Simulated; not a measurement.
# Re4O8, r2SCAN: a self-consistent calculation at fixed positions

Program: an electronic-structure code (development build), plane waves with its own PAW datasets. The cell is a known structure type with other elements put in, at an estimated volume. It was generated, and needn't be a real material.

## Input

Lengths are in Å, energies in eV and positions fractional. Keys for the starting density, mixing and convergence are left out.

```yaml
crystal:
  lattice:
    - [2.91100705, 0.0, 4.62832103]
    - [0.0, 4.6197151, 0.0]
    - [-2.96121171, 0.0, 4.62832103]
  atoms:
    - { symbol: Re, position: [0.2389, 0.97981, 0.78756] }
    - { symbol: Re, position: [0.7611, 0.47981, 0.71244] }
    - { symbol: Re, position: [0.7611, 0.02019, 0.21244] }
    - { symbol: Re, position: [0.2389, 0.52019, 0.28756] }
    - { symbol: O, position: [0.1043, 0.2122, 0.1012] }
    - { symbol: O, position: [0.8957, 0.7122, 0.3988] }
    - { symbol: O, position: [0.8957, 0.7878, 0.8988] }
    - { symbol: O, position: [0.1043, 0.2878, 0.6012] }
    - { symbol: O, position: [0.4058, 0.707, 0.896] }
    - { symbol: O, position: [0.5942, 0.207, 0.604] }
    - { symbol: O, position: [0.5942, 0.293, 0.104] }
    - { symbol: O, position: [0.4058, 0.793, 0.396] }
kpoints:
  mp_grid: { grid: [4, 4, 4], shift: [0.0, 0.0, 0.0] }
magnetization:
  spin_polarized: false
scf:
  occupations: { method: cold, width: 0.1481 }
  lower_state_search: "off"
hamiltonian:
  pseudopotentials: { kind: paw }
  xc: r2scan
basis:
  ecutwfc: 500
```

## Result

- Free energy: -48066.3998 eV per cell, -4005.5333 eV per atom (its zero depends on the PAW datasets)
- Energy extrapolated to zero smearing: -48066.4059 eV per cell
- Valence electrons: 108
- k-points at the start of the run: 30
- Spin: not polarised

Electrons near each atom are the smooth valence density's integral over a sphere (radii in Å: Re 1.40, O 0.95). The spheres may overlap, only waves up to 11 Å⁻¹ are summed, and the values aren't ionic charges.

| Atom | Electrons |
|---|---|
| Re 1 | 14.68 |
| Re 2 | 14.68 |
| Re 3 | 14.68 |
| Re 4 | 14.68 |
| O 5 | 5.91 |
| O 6 | 5.91 |
| O 7 | 5.91 |
| O 8 | 5.91 |
| O 9 | 5.91 |
| O 10 | 5.91 |
| O 11 | 5.91 |
| O 12 | 5.91 |

Long-wave Fourier components of the smooth valence density, as its integral over the cell times exp(-iG·r), in electrons:

| h k l | d, Å | Re | Im |
|---|---|---|---|
| 1 0 0 | 4.946 | 2.51 | 0.00 |
| 0 1 1 | 3.384 | 8.07 | 0.00 |
| 0 1 -1 | 3.384 | 8.07 | 0.00 |
| 1 1 0 | 3.376 | 3.52 | 0.00 |
| 1 -1 0 | 3.376 | -3.52 | 0.00 |
| 1 1 1 | 3.270 | 37.3 | 0.00 |
| 1 -1 1 | 3.270 | 37.3 | 0.00 |
| 1 0 2 | 2.737 | 11.3 | 0.00 |
| 0 0 2 | 2.485 | -14.6 | 0.00 |
| 1 1 -1 | 2.478 | -16.8 | 0.00 |
| 1 -1 -1 | 2.478 | -16.8 | 0.00 |
| 2 0 0 | 2.473 | -16.0 | 0.00 |
| 1 1 2 | 2.355 | -2.71 | 0.00 |
| 1 -1 2 | 2.355 | 2.71 | 0.00 |

This state isn't known to be the ground state.
